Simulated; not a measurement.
# Ge8Yb4Pt4, a composed functional: a self-consistent calculation at fixed positions

Program: an electronic-structure code (development build), plane waves with its own PAW datasets. The cell is a known structure type with other elements put in, at an estimated volume. It was generated, and needn't be a real material.

## Input

Lengths are in Å, energies in eV and positions fractional. Keys for the starting density, mixing and convergence are left out.

```yaml
crystal:
  lattice:
    - [0.0, 0.0, 8.518302]
    - [4.235209, 0.0, 0.0]
    - [2.117605, 7.974487, -4.259151]
  atoms:
    - { symbol: Ge, position: [0.5868, 0.4132, 0.1736] }
    - { symbol: Ge, position: [0.4132, 0.5868, 0.8264] }
    - { symbol: Ge, position: [0.6514, 0.2017, 0.5966] }
    - { symbol: Ge, position: [0.0548, 0.7983, 0.4034] }
    - { symbol: Ge, position: [0.3486, 0.7983, 0.4034] }
    - { symbol: Ge, position: [0.9452, 0.2017, 0.5966] }
    - { symbol: Yb, position: [0.248, 0.0, 0.0] }
    - { symbol: Yb, position: [0.752, 0.0, 0.0] }
    - { symbol: Pt, position: [0.4053, 0.3503, 0.2994] }
    - { symbol: Pt, position: [0.1059, 0.6497, 0.7006] }
    - { symbol: Pt, position: [0.5947, 0.6497, 0.7006] }
    - { symbol: Pt, position: [0.8941, 0.3503, 0.2994] }
    - { symbol: Ge, position: [0.0748, 0.4252, 0.1496] }
    - { symbol: Ge, position: [0.9252, 0.5748, 0.8504] }
    - { symbol: Yb, position: [0.6926, 0.8074, 0.3852] }
    - { symbol: Yb, position: [0.3074, 0.1926, 0.6148] }
kpoints:
  mp_grid: { grid: [3, 5, 3], shift: [0.0, 0.5, 0.5] }
magnetization:
  spin_polarized: false
scf:
  occupations: { method: fermi_dirac, width: 0.047 }
  lower_state_search: "off"
hamiltonian:
  pseudopotentials: { kind: paw }
  xc: { exchange: pbe, correlation: lda }
basis:
  ecutwfc: 420
```

## Result

- Free energy: -140615.8913 eV per cell, -8788.4932 eV per atom (its zero depends on the PAW datasets)
- Energy extrapolated to zero smearing: -140615.8576 eV per cell
- Valence electrons: 280
- k-points at the start of the run: 16
- Spin: not polarised

Electrons near each atom are the smooth valence density's integral over a sphere (radii in Å: Ge 1.40, Yb 1.40, Pt 1.40). The spheres may overlap, only waves up to 11 Å⁻¹ are summed, and the values aren't ionic charges.

| Atom | Electrons |
|---|---|
| Ge 1 | 13.57 |
| Ge 2 | 13.57 |
| Ge 3 | 13.41 |
| Ge 4 | 13.41 |
| Ge 5 | 13.41 |
| Ge 6 | 13.41 |
| Yb 7 | 22.01 |
| Yb 8 | 22.01 |
| Pt 9 | 17.47 |
| Pt 10 | 17.47 |
| Pt 11 | 17.47 |
| Pt 12 | 17.47 |
| Ge 13 | 13.23 |
| Ge 14 | 13.23 |
| Yb 15 | 22.31 |
| Yb 16 | 22.31 |

Long-wave Fourier components of the smooth valence density, as its integral over the cell times exp(-iG·r), in electrons:

| h k l | d, Å | Re | Im |
|---|---|---|---|
| 0 0 1 | 7.974 | -24.7 | 0.00 |
| 1 0 0 | 7.514 | -6.25 | 0.00 |
| 1 0 -1 | 7.514 | -6.25 | 0.00 |
| 1 0 1 | 4.510 | 20.6 | 0.00 |
| 1 0 -2 | 4.510 | 20.6 | 0.00 |
| 2 0 -1 | 4.259 | -22.0 | 0.00 |
| 0 1 0 | 4.093 | -6.21 | 0.00 |
| 0 1 1 | 4.093 | -6.20 | 0.00 |
| 0 0 2 | 3.987 | -5.06 | 0.00 |
| 1 1 0 | 3.792 | -8.47 | 0.00 |
| 1 -1 -1 | 3.792 | -8.47 | 0.00 |
| 2 0 0 | 3.757 | -16.3 | 0.00 |
| 2 0 -2 | 3.757 | -16.3 | 0.00 |
| 1 1 -1 | 3.425 | 3.20 | 0.00 |

This state isn't known to be the ground state.
